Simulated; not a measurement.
# Si2Al2Sr3, PBE: a self-consistent calculation at fixed positions

Program: an electronic-structure code (development build), plane waves with its own PAW datasets. The cell is strained, with displaced atoms. It was generated, and needn't be a real material.

## Input

Lengths are in Å, energies in eV and positions fractional. Keys for the starting density, mixing and convergence are left out.

```yaml
crystal:
  lattice:
    - [0.01515, -0.021735, 4.866998]
    - [4.139532, -0.017957, 0.012779]
    - [2.020296, 9.541073, -2.469883]
  atoms:
    - { symbol: Si, position: [0.397457, 0.629216, 0.731524] }
    - { symbol: Si, position: [0.64784, 0.359683, 0.285115] }
    - { symbol: Al, position: [0.430651, 0.12259, 0.864443] }
    - { symbol: Al, position: [0.589722, 0.979581, 0.08691] }
    - { symbol: Sr, position: [0.006077, 0.546283, 0.015378] }
    - { symbol: Sr, position: [0.194371, 0.875838, 0.348524] }
    - { symbol: Sr, position: [0.853386, 0.178661, 0.63781] }
kpoints:
  mp_grid: { grid: [4, 5, 2], shift: [0.0, 0.5, 0.0] }
magnetization:
  spin_polarized: false
scf:
  occupations: { method: cold, width: 0.0321 }
  lower_state_search: "off"
hamiltonian:
  pseudopotentials: { kind: paw }
  xc: pbe
basis:
  ecutwfc: 420
```

## Result

- Free energy: -12980.3418 eV per cell, -1854.3345 eV per atom (its zero depends on the PAW datasets)
- Energy extrapolated to zero smearing: -12980.3419 eV per cell
- Valence electrons: 44
- k-points at the start of the run: 22
- Spin: not polarised

Electrons near each atom are the smooth valence density's integral over a sphere (radii in Å: Si 1.40, Al 1.40, Sr 1.40). The spheres may overlap, only waves up to 11 Å⁻¹ are summed, and the values aren't ionic charges.

| Atom | Electrons |
|---|---|
| Si 1 | 3.31 |
| Si 2 | 3.11 |
| Al 3 | 2.48 |
| Al 4 | 2.24 |
| Sr 5 | 8.08 |
| Sr 6 | 8.05 |
| Sr 7 | 8.03 |

Long-wave Fourier components of the smooth valence density, as its integral over the cell times exp(-iG·r), in electrons:

| h k l | d, Å | Re | Im |
|---|---|---|---|
| 0 0 1 | 9.539 | 0.67 | -0.71 |
| 0 0 2 | 4.769 | -0.84 | -0.93 |
| 1 0 -1 | 4.726 | 6.29 | 0.32 |
| 1 0 0 | 4.706 | 7.10 | -0.57 |
| 0 1 0 | 4.053 | 0.50 | -0.28 |
| 0 1 1 | 4.038 | -2.42 | 1.47 |
| 1 0 -2 | 3.881 | -3.14 | 4.03 |
| 1 0 1 | 3.848 | -3.45 | -0.24 |
| 0 1 -1 | 3.483 | -12.3 | 3.24 |
| 0 1 2 | 3.455 | -10.8 | 3.14 |
| 0 0 3 | 3.179 | 14.7 | -0.70 |
| 1 1 0 | 3.163 | 5.92 | -1.23 |
| 1 -1 -1 | 3.144 | 6.18 | -2.33 |
| 1 0 -3 | 3.016 | 12.2 | -0.85 |

This state isn't known to be the ground state.
